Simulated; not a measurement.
# V2Rb2Cl6, LDA +U: a self-consistent calculation at fixed positions

Program: an electronic-structure code (development build), plane waves with its own PAW datasets. The cell is a known structure type with other elements put in, at an estimated volume. It was generated, and needn't be a real material.

## Input

Lengths are in Å, energies in eV and positions fractional. Keys for the starting density, mixing and convergence are left out.

```yaml
crystal:
  lattice:
    - [7.09657302, 0.0, 0.0]
    - [-3.54828701, 6.14581618, 0.0]
    - [0.0, 0.0, 6.01599354]
  atoms:
    - { symbol: V, position: [0.0, 0.0, 0.0], spin: 2.0 }
    - { symbol: V, position: [0.0, 0.0, 0.5], spin: 2.0 }
    - { symbol: Rb, position: [0.3333, 0.6667, 0.75], spin: 0.0 }
    - { symbol: Rb, position: [0.6666, 0.3333, 0.25], spin: 0.0 }
    - { symbol: Cl, position: [0.1666, 0.3332, 0.25], spin: 0.0 }
    - { symbol: Cl, position: [0.8334, 0.1666, 0.75], spin: 0.0 }
    - { symbol: Cl, position: [0.6668, 0.8334, 0.25], spin: 0.0 }
    - { symbol: Cl, position: [0.8334, 0.6668, 0.75], spin: 0.0 }
    - { symbol: Cl, position: [0.1666, 0.8334, 0.25], spin: 0.0 }
    - { symbol: Cl, position: [0.3332, 0.1666, 0.75], spin: 0.0 }
kpoints:
  mp_grid: { grid: [3, 3, 3], shift: [0.0, 0.0, 0.5] }
magnetization:
  spin_polarized: true
scf:
  occupations: { method: fermi_dirac }
hamiltonian:
  pseudopotentials: { kind: paw }
  xc: lda
  hubbard:
    projectors: all-electron-ortho-atomic
    sites:
      - { species: V, l: d, u_eff: 2.33 }
      - { species: Cl, l: p, u_eff: 0.0 }
    v: [{ species: [V, Cl], l: [d, p], v: 0.85, r_cut: 3.049 }]
basis:
  ecutwfc: 420
```

## Result

- Free energy: -18340.1581 eV per cell, -1834.0158 eV per atom (its zero depends on the PAW datasets)
- Energy extrapolated to zero smearing: -18340.1581 eV per cell
- Valence electrons: 86
- k-points at the start of the run: 14 (the crystal's symmetry wasn't imposed)
- Spin: collinear
- Total spin moment of the cell: about 0.0 μB

Electrons near each atom are the smooth valence density's integral over a sphere (radii in Å: V 1.40, Rb 1.40, Cl 1.28). The spheres may overlap, only waves up to 11 Å⁻¹ are summed, and the values aren't ionic charges. The spin moments are the program's own, from other spheres that don't overlap.

| Atom | Electrons | Spin moment, μB |
|---|---|---|
| V 1 | 11.95 | -2.42 |
| V 2 | 11.95 | 2.42 |
| Rb 3 | 7.42 | 0.00 |
| Rb 4 | 7.42 | 0.00 |
| Cl 5 | 6.20 | 0.00 |
| Cl 6 | 6.20 | 0.00 |
| Cl 7 | 6.20 | 0.00 |
| Cl 8 | 6.20 | 0.00 |
| Cl 9 | 6.20 | 0.00 |
| Cl 10 | 6.20 | 0.00 |

Long-wave Fourier components of the smooth valence density, as its integral over the cell times exp(-iG·r), in electrons:

| h k l | d, Å | Re | Im |
|---|---|---|---|
| 0 1 0 | 6.146 | 21.7 | 0.00 |
| 1 -1 0 | 6.146 | 21.6 | 0.00 |
| 1 0 0 | 6.146 | 21.6 | 0.00 |
| 0 1 1 | 4.299 | -1.46 | 0.00 |
| 0 1 -1 | 4.299 | 1.46 | 0.00 |
| 1 -1 1 | 4.299 | -1.46 | 0.00 |
| 1 -1 -1 | 4.299 | 1.46 | 0.00 |
| 1 0 1 | 4.299 | 1.46 | 0.00 |
| 1 0 -1 | 4.299 | -1.46 | 0.00 |
| 1 -2 0 | 3.548 | 19.8 | 0.00 |
| 1 1 0 | 3.548 | 19.8 | 0.00 |
| 2 -1 0 | 3.548 | 19.8 | 0.01 |
| 0 2 0 | 3.073 | 1.86 | 0.00 |
| 2 -2 0 | 3.073 | 1.87 | 0.00 |

This state isn't known to be the ground state.
